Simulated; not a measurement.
# Br4S4Sb4, r2SCAN: a self-consistent calculation at fixed positions

Program: an electronic-structure code (development build), plane waves with its own PAW datasets. The cell is strained, with displaced atoms. It was generated, and needn't be a real material.

## Input

Lengths are in Å, energies in eV and positions fractional. Keys for the starting density, mixing and convergence are left out.

```yaml
crystal:
  lattice:
    - [8.158957, -0.000106, 0.016168]
    - [-0.000126, 9.709601, 0.001011]
    - [0.007778, 0.00041, 3.922828]
  atoms:
    - { symbol: Br, position: [0.519196, 0.816924, 0.263853] }
    - { symbol: Br, position: [0.472871, 0.179094, 0.774779] }
    - { symbol: Br, position: [0.026063, 0.683505, 0.249982] }
    - { symbol: Br, position: [0.980928, 0.332419, 0.754479] }
    - { symbol: S, position: [0.857923, 0.044239, 0.24335] }
    - { symbol: S, position: [0.173575, 0.951087, 0.726427] }
    - { symbol: S, position: [0.341973, 0.459747, 0.260123] }
    - { symbol: S, position: [0.6602, 0.550793, 0.747631] }
    - { symbol: Sb, position: [0.12419, 0.12686, 0.223593] }
    - { symbol: Sb, position: [0.885106, 0.874263, 0.787096] }
    - { symbol: Sb, position: [0.615515, 0.355857, 0.244299] }
    - { symbol: Sb, position: [0.371711, 0.636908, 0.754227] }
kpoints:
  mp_grid: { grid: [3, 2, 5], shift: [0.5, 0.5, 0.0] }
magnetization:
  spin_polarized: false
scf:
  occupations: { method: methfessel_paxton, width: 0.0327 }
  lower_state_search: "off"
hamiltonian:
  pseudopotentials: { kind: paw }
  xc: r2scan
basis:
  ecutwfc: 500
```

## Result

- Free energy: -40796.5849 eV per cell, -3399.7154 eV per atom (its zero depends on the PAW datasets)
- Energy extrapolated to zero smearing: -40796.5849 eV per cell
- Valence electrons: 112
- k-points at the start of the run: 15
- Spin: not polarised

Electrons near each atom are the smooth valence density's integral over a sphere (radii in Å: Br 1.40, S 1.32, Sb 1.40). The spheres may overlap, only waves up to 11 Å⁻¹ are summed, and the values aren't ionic charges.

| Atom | Electrons |
|---|---|
| Br 1 | 6.08 |
| Br 2 | 6.09 |
| Br 3 | 6.06 |
| Br 4 | 6.04 |
| S 5 | 5.51 |
| S 6 | 5.35 |
| S 7 | 5.38 |
| S 8 | 5.28 |
| Sb 9 | 13.00 |
| Sb 10 | 12.96 |
| Sb 11 | 12.88 |
| Sb 12 | 12.91 |

Long-wave Fourier components of the smooth valence density, as the integral over the cell of the density times exp(-iG·r), in electrons:

| h k l | d, Å | Re | Im |
|---|---|---|---|
| 0 1 0 | 9.710 | 1.37 | 0.40 |
| 1 0 0 | 8.159 | 0.34 | -2.48 |
| 1 -1 0 | 6.247 | 24.0 | -1.02 |
| 1 1 0 | 6.246 | 26.4 | 0.76 |
| 0 2 0 | 4.855 | -2.77 | -0.01 |
| 1 -2 0 | 4.172 | 27.6 | -1.18 |
| 1 2 0 | 4.172 | -21.1 | 0.08 |
| 2 0 0 | 4.080 | 12.7 | 0.63 |
| 0 0 1 | 3.923 | 4.56 | -0.23 |
| 2 -1 0 | 3.761 | 23.1 | 0.99 |
| 2 1 0 | 3.761 | -22.2 | -0.41 |
| 0 1 1 | 3.637 | -17.3 | -1.39 |
| 0 1 -1 | 3.637 | 22.1 | -0.04 |
| 1 0 1 | 3.541 | 2.69 | 1.32 |

This state isn't known to be the ground state.
